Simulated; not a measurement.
# BiNaF6Cs2, a composed functional: a self-consistent calculation at fixed positions

Program: an electronic-structure code (development build), plane waves with its own PAW datasets. The cell is a crystal's, with a point defect. It was generated, and needn't be a real material.

## Input

Lengths are in Å, energies in eV and positions fractional. Keys for the starting density, mixing and convergence are left out.

```yaml
crystal:
  lattice:
    - [0.020473, 4.761658, 4.811952]
    - [4.798846, 0.023005, 4.80942]
    - [4.796495, 4.756775, 0.025356]
  atoms:
    - { symbol: Bi, position: [0.990263, 0.003606, 0.015552] }
    - { symbol: Na, position: [0.501871, 0.507252, 0.486348] }
    - { symbol: F, position: [0.752604, 0.239143, 0.230387] }
    - { symbol: F, position: [0.237015, 0.751594, 0.229256] }
    - { symbol: F, position: [0.232831, 0.758424, 0.781793] }
    - { symbol: F, position: [0.767849, 0.253636, 0.747906] }
    - { symbol: F, position: [0.245276, 0.235862, 0.760437] }
    - { symbol: F, position: [0.770599, 0.763381, 0.21555] }
    - { symbol: Cs, position: [0.272648, 0.234317, 0.235967] }
    - { symbol: Cs, position: [0.735027, 0.755842, 0.750684] }
kpoints:
  mp_grid: { grid: [3, 3, 3], shift: [0.5, 0.0, 0.5] }
magnetization:
  spin_polarized: false
scf:
  occupations: { method: fermi_dirac }
  lower_state_search: "off"
hamiltonian:
  pseudopotentials: { kind: paw }
  xc: { exchange: rpbe, correlation: none }
basis:
  ecutwfc: 420
```

## Result

- Free energy: -29771.9889 eV per cell, -2977.1989 eV per atom (its zero depends on the PAW datasets)
- Energy extrapolated to zero smearing: -29771.9889 eV per cell
- Valence electrons: 84
- k-points at the start of the run: 14
- Spin: not polarised

Electrons near each atom are the smooth valence density's integral over a sphere (radii in Å: Bi 1.40, Na 1.40, F 0.96, Cs 1.40). The spheres may overlap, only waves up to 11 Å⁻¹ are summed, and the values aren't ionic charges.

| Atom | Electrons |
|---|---|
| Bi 1 | 12.65 |
| Na 2 | 8.18 |
| F 3 | 6.70 |
| F 4 | 6.69 |
| F 5 | 6.68 |
| F 6 | 6.67 |
| F 7 | 6.67 |
| F 8 | 6.69 |
| Cs 9 | 6.67 |
| Cs 10 | 6.67 |

Long-wave Fourier components of the smooth valence density, as its integral over the cell times exp(-iG·r), in electrons:

| h k l | d, Å | Re | Im |
|---|---|---|---|
| 1 1 1 | 5.543 | 8.46 | -0.74 |
| 1 0 0 | 5.512 | 5.50 | 0.77 |
| 0 1 0 | 5.508 | 6.48 | 0.09 |
| 0 0 1 | 5.504 | 9.12 | -1.55 |
| 1 1 0 | 4.798 | 20.6 | 0.80 |
| 0 1 1 | 4.787 | 20.8 | 0.33 |
| 1 0 1 | 4.748 | 20.6 | -0.32 |
| 1 2 1 | 3.397 | 11.5 | -0.59 |
| 2 1 1 | 3.385 | 11.7 | 1.00 |
| 1 0 -1 | 3.381 | 11.7 | -0.34 |
| 1 1 2 | 3.377 | 12.0 | 0.29 |
| 0 1 -1 | 3.365 | 11.5 | 2.06 |
| 1 -1 0 | 3.365 | 11.2 | -0.51 |
| 2 2 1 | 2.899 | 3.23 | 0.20 |

This state isn't known to be the ground state.
